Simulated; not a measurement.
# O3TiLa, r2SCAN with spin-orbit coupling: a self-consistent calculation at fixed positions

Program: an electronic-structure code (development build), plane waves with its own PAW datasets. The cell matches entry 4124868 of the Crystallography Open Database, at 0.986 times its volume per atom.

## Input

Lengths are in Å, energies in eV and positions fractional. Keys for the starting density, mixing and convergence are left out.

```yaml
crystal:
  lattice:
    - [3.901709, 0.0, 0.0]
    - [0.0, 3.901709, 0.0]
    - [0.0, 0.0, 3.901709]
  atoms:
    - { symbol: O, position: [0.5, 0.5, 0.0] }
    - { symbol: O, position: [0.0, 0.5, 0.5] }
    - { symbol: O, position: [0.5, 0.0, 0.5] }
    - { symbol: Ti, position: [0.5, 0.5, 0.5], spin: 1, spin_axis: [1.0, 0.0, 0.0] }
    - { symbol: La, position: [0.0, 0.0, 0.0] }
kpoints:
  mp_grid: { grid: [5, 5, 5], shift: [0.5, 0.5, 0.5] }
magnetization:
  noncollinear: true
  spin_orbit: true
scf:
  occupations: { method: methfessel_paxton, width: 0.0142 }
hamiltonian:
  pseudopotentials: { kind: paw_fr }
  xc: r2scan
basis:
  ecutwfc: 500
```

## Result

- Free energy: -10469.5614 eV per cell, -2093.9123 eV per atom (its zero depends on the PAW datasets)
- Energy extrapolated to zero smearing: -10469.5614 eV per cell
- Valence electrons: 41
- k-points at the start of the run: 18
- Spin: spinor wavefunctions
- Total spin moment of the cell: about (0.0, 0.0, 0.0) μB

Electrons near each atom are the smooth valence density's integral over a sphere (radii in Å: O 0.95, Ti 1.40, La 1.40). The spheres may overlap, only waves up to 11 Å⁻¹ are summed, and the values aren't ionic charges. The spin moments are the program's own, under a smooth weight round each atom that overlaps its neighbours', so an atom can show some of a neighbour's spin and they needn't add up to the total.

| Atom | Electrons | Spin moment (x, y, z), μB |
|---|---|---|
| O 1 | 5.80 | 0.00, 0.00, 0.00 |
| O 2 | 5.80 | 0.00, 0.00, 0.00 |
| O 3 | 5.80 | 0.00, 0.00, 0.00 |
| Ti 4 | 12.26 | 0.00, 0.00, 0.00 |
| La 5 | 8.12 | 0.01, 0.00, 0.00 |

Long-wave Fourier components of the smooth valence density, as its integral over the cell times exp(-iG·r), in electrons:

| h k l | d, Å | Re | Im |
|---|---|---|---|
| 0 0 1 | 3.902 | -8.05 | 0.00 |
| 0 1 0 | 3.902 | -8.05 | 0.00 |
| 1 0 0 | 3.902 | -8.05 | 0.00 |
| 0 1 1 | 2.759 | 5.93 | 0.00 |
| 0 1 -1 | 2.759 | 5.93 | 0.00 |
| 1 0 1 | 2.759 | 5.93 | 0.00 |
| 1 0 -1 | 2.759 | 5.93 | 0.00 |
| 1 1 0 | 2.759 | 5.93 | 0.00 |
| 1 -1 0 | 2.759 | 5.93 | 0.00 |
| 1 1 1 | 2.253 | 7.27 | 0.00 |
| 1 1 -1 | 2.253 | 7.27 | 0.00 |
| 1 -1 1 | 2.253 | 7.27 | 0.00 |
| 1 -1 -1 | 2.253 | 7.27 | 0.00 |
| 0 0 2 | 1.951 | 14.7 | 0.00 |

This state isn't known to be the ground state.
